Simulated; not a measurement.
# Si4Sm2Ag4, PBE: a self-consistent calculation at fixed positions

Program: an electronic-structure code (development build), plane waves with its own PAW datasets. The cell is strained, with displaced atoms. It was generated, and needn't be a real material.

## Input

Lengths are in Å, energies in eV and positions fractional. Keys for the starting density, mixing and convergence are left out.

```yaml
crystal:
  lattice:
    - [0.027743, 8.467087, -0.056927]
    - [4.234505, 0.013871, 0.034907]
    - [2.079435, 2.1602, -5.444974]
  atoms:
    - { symbol: Si, position: [0.183074, 0.359969, 0.258594] }
    - { symbol: Si, position: [0.684938, 0.375212, 0.234794] }
    - { symbol: Si, position: [0.324195, 0.661545, 0.785459] }
    - { symbol: Si, position: [0.809048, 0.661141, 0.74919] }
    - { symbol: Sm, position: [0.982098, 0.026966, 0.995177] }
    - { symbol: Sm, position: [0.48052, 0.997037, 0.039504] }
    - { symbol: Ag, position: [0.382003, 0.24988, 0.49986] }
    - { symbol: Ag, position: [0.880758, 0.224469, 0.478344] }
    - { symbol: Ag, position: [0.115578, 0.760452, 0.49732] }
    - { symbol: Ag, position: [0.634537, 0.733877, 0.515367] }
kpoints:
  mp_grid: { grid: [3, 5, 4], shift: [0.5, 0.0, 0.0] }
magnetization:
  spin_polarized: false
scf:
  occupations: { method: fermi_dirac }
  lower_state_search: "off"
hamiltonian:
  pseudopotentials: { kind: paw }
  xc: pbe
basis:
  ecutwfc: 420
```

## Result

- Free energy: -49388.2627 eV per cell, -4938.8263 eV per atom (its zero depends on the PAW datasets)
- Energy extrapolated to zero smearing: -49387.4404 eV per cell
- Valence electrons: 124
- k-points at the start of the run: 31
- Spin: not polarised

Electrons near each atom are the smooth valence density's integral over a sphere (radii in Å: Si 1.40, Sm 1.40, Ag 1.40). The spheres may overlap, only waves up to 11 Å⁻¹ are summed, and the values aren't ionic charges.

| Atom | Electrons |
|---|---|
| Si 1 | 3.51 |
| Si 2 | 3.40 |
| Si 3 | 3.29 |
| Si 4 | 3.54 |
| Sm 5 | 13.63 |
| Sm 6 | 13.66 |
| Ag 7 | 18.28 |
| Ag 8 | 18.38 |
| Ag 9 | 18.31 |
| Ag 10 | 18.33 |

Long-wave Fourier components of the smooth valence density, as the integral over the cell of the density times exp(-iG·r), in electrons:

| h k l | d, Å | Re | Im |
|---|---|---|---|
| 1 0 0 | 7.856 | 1.15 | 1.60 |
| 1 0 1 | 5.550 | -1.77 | -1.20 |
| 0 0 1 | 5.447 | -40.0 | -3.78 |
| 0 1 0 | 3.969 | 18.7 | -1.12 |
| 2 0 1 | 3.964 | 16.1 | 2.69 |
| 2 0 0 | 3.928 | 18.1 | 5.19 |
| 0 1 1 | 3.925 | 9.79 | -3.72 |
| 1 0 -1 | 3.854 | -0.73 | -1.55 |
| 1 1 1 | 3.735 | -1.36 | -3.28 |
| 1 -1 0 | 3.734 | 4.49 | 0.21 |
| 1 1 0 | 3.377 | 2.06 | -0.95 |
| 1 -1 -1 | 3.323 | -4.79 | -1.38 |
| 2 1 1 | 3.004 | -28.8 | -0.84 |
| 2 -1 0 | 2.984 | -29.0 | 10.1 |

This state isn't known to be the ground state. Spin polarisation was switched off, and a magnetic state may lie much lower.
